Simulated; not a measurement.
# CoMn2H6, PBE: a self-consistent calculation at fixed positions

Program: an electronic-structure code (development build), plane waves with its own PAW datasets. The cell is a known structure type with other elements put in, at an estimated volume. It was generated, and needn't be a real material.

## Input

Lengths are in Å, energies in eV and positions fractional. Keys for the starting density, mixing and convergence are left out.

```yaml
crystal:
  lattice:
    - [0.0, 3.3237201, 3.3237201]
    - [3.3237201, 0.0, 3.3237201]
    - [3.3237201, 3.3237201, 0.0]
  atoms:
    - { symbol: Co, position: [0.0, 0.0, 0.0], spin: 3.0 }
    - { symbol: Mn, position: [0.25, 0.25, 0.25], spin: 4.5 }
    - { symbol: Mn, position: [0.75, 0.75, 0.75], spin: 4.5 }
    - { symbol: H, position: [0.777, 0.223, 0.223] }
    - { symbol: H, position: [0.223, 0.777, 0.223] }
    - { symbol: H, position: [0.223, 0.777, 0.777] }
    - { symbol: H, position: [0.777, 0.223, 0.777] }
    - { symbol: H, position: [0.223, 0.223, 0.777] }
    - { symbol: H, position: [0.777, 0.777, 0.223] }
kpoints:
  mp_grid: { grid: [5, 5, 5], shift: [0.0, 0.0, 0.0] }
magnetization:
  spin_polarized: true
scf:
  occupations: { method: fermi_dirac }
hamiltonian:
  pseudopotentials: { kind: paw }
  xc: pbe
basis:
  ecutwfc: 420
```

## Result

- Free energy: -13017.4934 eV per cell, -1446.3882 eV per atom (its zero depends on the PAW datasets)
- Energy extrapolated to zero smearing: -13017.4324 eV per cell
- Valence electrons: 53
- k-points at the start of the run: 63 (the crystal's symmetry wasn't imposed)
- Spin: collinear
- Total spin moment of the cell: about 0.0 μB

Electrons near each atom are the smooth valence density's integral over a sphere (radii in Å: Co 1.39, Mn 1.40, H 0.66). The spheres may overlap, only waves up to 11 Å⁻¹ are summed, and the values aren't ionic charges. The spin moments are the program's own, from other spheres that don't overlap.

| Atom | Electrons | Spin moment, μB |
|---|---|---|
| Co 1 | 18.17 | 0.00 |
| Mn 2 | 13.77 | -3.86 |
| Mn 3 | 13.77 | 3.86 |
| H 4 | 0.69 | 0.00 |
| H 5 | 0.69 | 0.00 |
| H 6 | 0.69 | 0.00 |
| H 7 | 0.69 | 0.00 |
| H 8 | 0.69 | 0.00 |
| H 9 | 0.69 | 0.00 |

Long-wave Fourier components of the smooth valence density, as its integral over the cell times exp(-iG·r), in electrons:

| h k l | d, Å | Re | Im |
|---|---|---|---|
| 0 0 1 | 3.838 | 14.9 | 0.00 |
| 0 1 0 | 3.838 | 14.9 | 0.00 |
| 1 0 0 | 3.838 | 14.9 | 0.00 |
| 1 1 1 | 3.838 | 14.9 | 0.00 |
| 0 1 1 | 3.324 | -7.03 | 0.00 |
| 1 0 1 | 3.324 | -7.03 | 0.00 |
| 1 1 0 | 3.324 | -7.03 | 0.00 |
| 1 2 1 | 2.350 | 27.4 | 0.00 |
| 2 1 1 | 2.350 | 27.4 | 0.00 |
| 0 1 -1 | 2.350 | 27.4 | 0.00 |
| 1 0 -1 | 2.350 | 27.4 | 0.00 |
| 1 1 2 | 2.350 | 27.4 | 0.00 |
| 1 -1 0 | 2.350 | 27.4 | 0.00 |
| 0 1 2 | 2.004 | 9.31 | 0.00 |

This state isn't known to be the ground state.
